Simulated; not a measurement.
# Pd4Te4, HSE06: a self-consistent calculation at fixed positions

Program: an electronic-structure code (development build), plane waves with its own PAW datasets. The cell is a known structure type with other elements put in, at an estimated volume. It was generated, and needn't be a real material.

## Input

Lengths are in Å, energies in eV and positions fractional. Keys for the starting density, mixing and convergence are left out.

```yaml
crystal:
  lattice:
    - [0.0, 3.530735, 0.0]
    - [6.493699, -1.765368, 0.0]
    - [-0.244273, 1.765368, -7.973054]
  atoms:
    - { symbol: Pd, position: [0.65374, 0.12497, 0.81749] }
    - { symbol: Pd, position: [0.34626, 0.87503, 0.18251] }
    - { symbol: Te, position: [0.92917, 0.69017, 0.83183] }
    - { symbol: Te, position: [0.07083, 0.30983, 0.16817] }
    - { symbol: Pd, position: [0.11073, 0.77307, 0.55161] }
    - { symbol: Pd, position: [0.88927, 0.22693, 0.44839] }
    - { symbol: Te, position: [0.30659, 0.42726, 0.81408] }
    - { symbol: Te, position: [0.69341, 0.57274, 0.18592] }
kpoints:
  mp_grid: { grid: [3, 2, 1], shift: [0, 0, 0] }
magnetization:
  spin_polarized: false
scf:
  occupations: { method: fermi_dirac }
hamiltonian:
  pseudopotentials: { kind: paw }
  xc: hse06
basis:
  ecutwfc: 420
```

## Result

The hybrid ran on the mesh above. Its free energy and density were then corrected to a 5×3×3 mesh, by adding the change that a PBE run showed between the two meshes.

- Free energy: -55831.2486 eV per cell, -6978.9061 eV per atom (its zero depends on the PAW datasets)
- Valence electrons: 136
- k-points at the start of the run: 4
- Spin: not polarised

Electrons near each atom are the smooth valence density's integral over a sphere (radii in Å: Pd 1.40, Te 1.40). The spheres may overlap, only waves up to 11 Å⁻¹ are summed, and the values aren't ionic charges.

| Atom | Electrons |
|---|---|
| Pd 1 | 17.23 |
| Pd 2 | 17.23 |
| Te 3 | 14.59 |
| Te 4 | 14.59 |
| Pd 5 | 17.27 |
| Pd 6 | 17.27 |
| Te 7 | 14.52 |
| Te 8 | 14.52 |

Long-wave Fourier components of the smooth valence density, as the integral over the cell of the density times exp(-iG·r), in electrons:

| h k l | d, Å | Re | Im |
|---|---|---|---|
| 0 0 1 | 7.973 | 7.63 | 0.00 |
| 0 1 0 | 6.491 | -7.43 | 0.00 |
| 0 1 -1 | 5.111 | -8.70 | 0.00 |
| 0 1 1 | 4.960 | -9.10 | 0.00 |
| 0 0 2 | 3.986 | -23.8 | 0.00 |
| 0 1 -2 | 3.444 | -11.6 | 0.00 |
| 0 1 2 | 3.352 | 26.7 | 0.00 |
| 1 0 0 | 3.337 | 16.4 | 0.00 |
| 1 -1 1 | 3.337 | 16.4 | 0.00 |
| 1 -1 0 | 3.326 | -21.8 | 0.00 |
| 1 0 1 | 3.326 | -21.8 | 0.00 |
| 0 2 0 | 3.245 | -26.2 | 0.00 |
| 0 2 -1 | 3.038 | 2.23 | 0.00 |
| 0 2 1 | 2.974 | 35.4 | 0.00 |

This state isn't known to be the ground state.
